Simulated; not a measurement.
# HgCu2I4, PBE with spin-orbit coupling: a self-consistent calculation at fixed positions

Program: an electronic-structure code (development build), plane waves with its own PAW datasets. The cell is strained, with displaced atoms. It was generated, and needn't be a real material.

## Input

Lengths are in Å, energies in eV and positions fractional. Keys for the starting density, mixing and convergence are left out.

```yaml
crystal:
  lattice:
    - [6.075928, -0.174671, -0.001281]
    - [-0.174671, 5.92922, -0.086449]
    - [-0.001293, -0.087231, 6.033128]
  atoms:
    - { symbol: Hg, position: [0.012449, 0.996498, 0.978318] }
    - { symbol: Cu, position: [0.976122, 0.497657, 0.504849] }
    - { symbol: Cu, position: [0.458783, 0.98088, 0.478645] }
    - { symbol: I, position: [0.238671, 0.285014, 0.274994] }
    - { symbol: I, position: [0.286844, 0.748796, 0.753992] }
    - { symbol: I, position: [0.754986, 0.733339, 0.281862] }
    - { symbol: I, position: [0.776187, 0.283708, 0.74363] }
kpoints:
  mp_grid: { grid: [3, 3, 3], shift: [0.0, 0.5, 0.5] }
magnetization:
  noncollinear: true
  spin_orbit: true
scf:
  occupations: { method: fermi_dirac }
hamiltonian:
  pseudopotentials: { kind: paw_fr }
  xc: pbe
basis:
  ecutwfc: 420
```

## Result

- Free energy: -57169.4238 eV per cell, -8167.0605 eV per atom (its zero depends on the PAW datasets)
- Energy extrapolated to zero smearing: -57169.4231 eV per cell
- Valence electrons: 126
- k-points at the start of the run: 14
- Spin: spinor wavefunctions, with every site's spin moment under 0.01 μB

Electrons near each atom are the smooth valence density's integral over a sphere (radii in Å: Hg 1.40, Cu 1.40, I 1.40). The spheres may overlap, only waves up to 11 Å⁻¹ are summed, and the values aren't ionic charges.

| Atom | Electrons |
|---|---|
| Hg 1 | 18.66 |
| Cu 2 | 18.93 |
| Cu 3 | 18.49 |
| I 4 | 15.19 |
| I 5 | 15.19 |
| I 6 | 15.18 |
| I 7 | 15.24 |

Long-wave Fourier components of the smooth valence density, as the integral over the cell of the density times exp(-iG·r), in electrons:

| h k l | d, Å | Re | Im |
|---|---|---|---|
| 1 0 0 | 6.068 | 18.4 | -2.99 |
| 0 0 1 | 6.031 | -23.1 | 1.00 |
| 0 1 0 | 5.920 | 9.41 | 2.79 |
| 1 -1 0 | 4.366 | -17.4 | -1.69 |
| 0 1 -1 | 4.288 | 16.3 | -1.87 |
| 1 0 -1 | 4.281 | 15.1 | -3.46 |
| 1 0 1 | 4.274 | 13.6 | 1.76 |
| 0 1 1 | 4.165 | 16.2 | -0.41 |
| 1 1 0 | 4.119 | -17.0 | -16.1 |
| 1 -1 1 | 3.571 | 40.5 | -38.7 |
| 1 -1 -1 | 3.503 | 41.1 | 43.6 |
| 1 1 -1 | 3.436 | 40.0 | -39.2 |
| 1 1 1 | 3.368 | 53.2 | 53.3 |
| 2 0 0 | 3.034 | 0.08 | 16.7 |

This state isn't known to be the ground state.
